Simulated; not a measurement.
# O2NaCu, a composed functional: a self-consistent calculation at fixed positions

Program: an electronic-structure code (development build), plane waves with its own PAW datasets. The cell is strained, with displaced atoms. It was generated, and needn't be a real material.

## Input

Lengths are in Å, energies in eV and positions fractional. Keys for the starting density, mixing and convergence are left out.

```yaml
crystal:
  lattice:
    - [2.684606, 0.005538, -0.016347]
    - [1.352525, 5.12456, 0.022902]
    - [1.321891, -0.011192, 3.114885]
  atoms:
    - { symbol: O, position: [0.478505, 0.223581, 0.890476] }
    - { symbol: O, position: [0.621731, 0.735181, 0.051714] }
    - { symbol: Na, position: [0.97756, 0.498298, 0.495622] }
    - { symbol: Cu, position: [0.985928, 0.026109, 0.012763], spin: 1.0 }
kpoints:
  mp_grid: { grid: [5, 2, 4], shift: [0, 0, 0] }
magnetization:
  spin_polarized: true
scf:
  occupations: { method: fermi_dirac }
hamiltonian:
  pseudopotentials: { kind: paw }
  xc: { preset: r2scan0, exx: 0.266 }
basis:
  ecutwfc: 500
```

## Result

The hybrid ran on the mesh above. Its free energy and density were then corrected to a 7×4×6 mesh, by adding the change that an r2SCAN run showed between the two meshes.

- Free energy: -9251.4267 eV per cell, -2312.8567 eV per atom (its zero depends on the PAW datasets)
- Valence electrons: 40
- k-points at the start of the run: 22
- Spin: collinear, with every site's spin moment under 0.01 μB

Electrons near each atom are the smooth valence density's integral over a sphere (radii in Å: O 0.95, Na 1.40, Cu 1.40). The spheres may overlap, only waves up to 11 Å⁻¹ are summed, and the values aren't ionic charges.

| Atom | Electrons |
|---|---|
| O 1 | 5.86 |
| O 2 | 5.62 |
| Na 3 | 8.69 |
| Cu 4 | 19.91 |

Long-wave Fourier components of the smooth valence density, as its integral over the cell times exp(-iG·r), in electrons:

| h k l | d, Å | Re | Im |
|---|---|---|---|
| 0 1 0 | 5.122 | 9.20 | -2.73 |
| 0 0 1 | 3.123 | 15.7 | 0.13 |
| 0 1 1 | 2.668 | 23.6 | -1.76 |
| 0 1 -1 | 2.664 | 16.1 | -1.10 |
| 0 2 0 | 2.561 | 11.0 | -6.23 |
| 1 1 0 | 2.410 | 3.41 | -1.17 |
| 1 0 0 | 2.406 | 12.3 | 4.08 |
| 1 1 1 | 2.390 | 12.3 | -0.84 |
| 1 0 1 | 2.385 | 2.59 | -0.40 |
| 1 2 0 | 2.008 | 21.7 | -2.14 |
| 1 -1 0 | 2.002 | 7.90 | 1.06 |
| 1 2 1 | 1.997 | 8.64 | -4.18 |
| 1 -1 1 | 1.989 | 21.1 | 1.50 |
| 0 2 1 | 1.982 | 0.54 | -6.83 |

This state isn't known to be the ground state.
